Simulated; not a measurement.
# ZnAgNa2Sb2, r2SCAN: a self-consistent calculation at fixed positions

Program: an electronic-structure code (development build), plane waves with its own PAW datasets. The cell is a crystal's, with a point defect. It was generated, and needn't be a real material.

## Input

Lengths are in Å, energies in eV and positions fractional. Keys for the starting density, mixing and convergence are left out.

```yaml
crystal:
  lattice:
    - [4.522791, -0.08574, -0.045578]
    - [-0.08574, 4.711793, -0.054163]
    - [-0.076887, -0.09137, 7.882231]
  atoms:
    - { symbol: Zn, position: [0.787072, 0.243695, 0.500064] }
    - { symbol: Ag, position: [0.264552, 0.783815, 0.483417] }
    - { symbol: Na, position: [0.251629, 0.271364, 0.135874] }
    - { symbol: Na, position: [0.775855, 0.762375, 0.857724] }
    - { symbol: Sb, position: [0.201197, 0.239794, 0.724682] }
    - { symbol: Sb, position: [0.776461, 0.738736, 0.274396] }
kpoints:
  mp_grid: { grid: [4, 4, 3], shift: [0.0, 0.5, 0.0] }
magnetization:
  spin_polarized: false
scf:
  occupations: { method: cold, width: 0.0421 }
  lower_state_search: "off"
hamiltonian:
  pseudopotentials: { kind: paw }
  xc: r2scan
basis:
  ecutwfc: 500
```

## Result

- Free energy: -26906.5212 eV per cell, -4484.4202 eV per atom (its zero depends on the PAW datasets)
- Energy extrapolated to zero smearing: -26906.5208 eV per cell
- Valence electrons: 79
- k-points at the start of the run: 24
- Spin: not polarised

Electrons near each atom are the smooth valence density's integral over a sphere (radii in Å: Zn 1.40, Ag 1.40, Na 1.40, Sb 1.40). The spheres may overlap, only waves up to 11 Å⁻¹ are summed, and the values aren't ionic charges.

| Atom | Electrons |
|---|---|
| Zn 1 | 11.04 |
| Ag 2 | 18.02 |
| Na 3 | 8.18 |
| Na 4 | 8.20 |
| Sb 5 | 13.14 |
| Sb 6 | 13.10 |

Long-wave Fourier components of the smooth valence density, as its integral over the cell times exp(-iG·r), in electrons:

| h k l | d, Å | Re | Im |
|---|---|---|---|
| 0 0 1 | 7.879 | -22.5 | -1.62 |
| 0 1 0 | 4.708 | 3.24 | 5.44 |
| 1 0 0 | 4.520 | 7.49 | -5.61 |
| 0 1 -1 | 4.085 | -15.9 | -7.42 |
| 0 1 1 | 4.000 | 8.09 | -2.71 |
| 1 0 -1 | 3.956 | -9.07 | 2.53 |
| 0 0 2 | 3.940 | 0.85 | 2.84 |
| 1 0 1 | 3.886 | 7.04 | 7.65 |
| 1 -1 0 | 3.323 | 10.5 | 1.09 |
| 1 1 0 | 3.201 | -10.2 | -5.56 |
| 1 -1 1 | 3.064 | 23.4 | 0.92 |
| 1 -1 -1 | 3.060 | 30.0 | -2.09 |
| 0 1 -2 | 3.057 | 24.2 | 1.61 |
| 1 0 -2 | 3.000 | 12.2 | -5.41 |

This state isn't known to be the ground state.
